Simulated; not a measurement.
# Ni5Dy, PBE: a self-consistent calculation at fixed positions

Program: an electronic-structure code (development build), plane waves with its own PAW datasets. The cell matches entry 2310321 of the Crystallography Open Database, at 0.969 times its volume per atom.

## Input

Lengths are in Å, energies in eV and positions fractional. Keys for the starting density, mixing and convergence are left out.

```yaml
crystal:
  lattice:
    - [4.81790538, 0.0, 0.0]
    - [-2.40895269, 4.17243074, 0.0]
    - [0.0, 0.0, 3.92734986]
  atoms:
    - { symbol: Ni, position: [0.5, 0.0, 0.5] }
    - { symbol: Ni, position: [0.5, 0.5, 0.5] }
    - { symbol: Ni, position: [0.0, 0.5, 0.5] }
    - { symbol: Dy, position: [0.0, 0.0, 0.0] }
    - { symbol: Ni, position: [0.3333, 0.6667, 0.0] }
    - { symbol: Ni, position: [0.6666, 0.3333, 0.0] }
kpoints:
  mp_grid: { grid: [4, 4, 5], shift: [0.0, 0.0, 0.0] }
magnetization:
  spin_polarized: true
scf:
  occupations: { method: fermi_dirac }
hamiltonian:
  pseudopotentials: { kind: paw }
  xc: pbe
basis:
  ecutwfc: 420
```

## Result

- Free energy: -39805.8050 eV per cell, -6634.3008 eV per atom (its zero depends on the PAW datasets)
- Energy extrapolated to zero smearing: -39805.6194 eV per cell
- Valence electrons: 110
- k-points at the start of the run: 42 (the crystal's symmetry wasn't imposed)
- Spin: collinear
- Total spin moment of the cell: about 6.4 μB

Electrons near each atom are the smooth valence density's integral over a sphere (radii in Å: Ni 1.38, Dy 1.40). The spheres may overlap, only waves up to 11 Å⁻¹ are summed, and the values aren't ionic charges. The spin moments are the program's own, from other spheres that don't overlap.

| Atom | Electrons | Spin moment, μB |
|---|---|---|
| Ni 1 | 17.99 | 0.35 |
| Ni 2 | 17.99 | 0.35 |
| Ni 3 | 17.99 | 0.35 |
| Dy 4 | 17.96 | 4.78 |
| Ni 5 | 17.97 | 0.34 |
| Ni 6 | 17.97 | 0.34 |

Long-wave Fourier components of the smooth valence density, as its integral over the cell times exp(-iG·r), in electrons:

| h k l | d, Å | Re | Im |
|---|---|---|---|
| 0 1 0 | 4.172 | -15.6 | 0.00 |
| 1 0 0 | 4.172 | -15.6 | 0.00 |
| 1 -1 0 | 4.172 | -15.6 | 0.00 |
| 0 0 1 | 3.927 | -0.28 | 0.00 |
| 0 1 1 | 2.860 | 12.1 | 0.00 |
| 0 1 -1 | 2.860 | 12.1 | 0.00 |
| 1 0 1 | 2.860 | 12.1 | 0.00 |
| 1 0 -1 | 2.860 | 12.1 | 0.00 |
| 1 -1 1 | 2.860 | 12.1 | 0.00 |
| 1 -1 -1 | 2.860 | 12.1 | 0.00 |
| 1 1 0 | 2.409 | 22.4 | 0.01 |
| 1 -2 0 | 2.409 | 22.4 | 0.01 |
| 2 -1 0 | 2.409 | 22.4 | 0.02 |
| 0 2 0 | 2.086 | 30.5 | 0.00 |

This state isn't known to be the ground state. An open f shell has many self-consistent states, and a run often ends in a higher one.
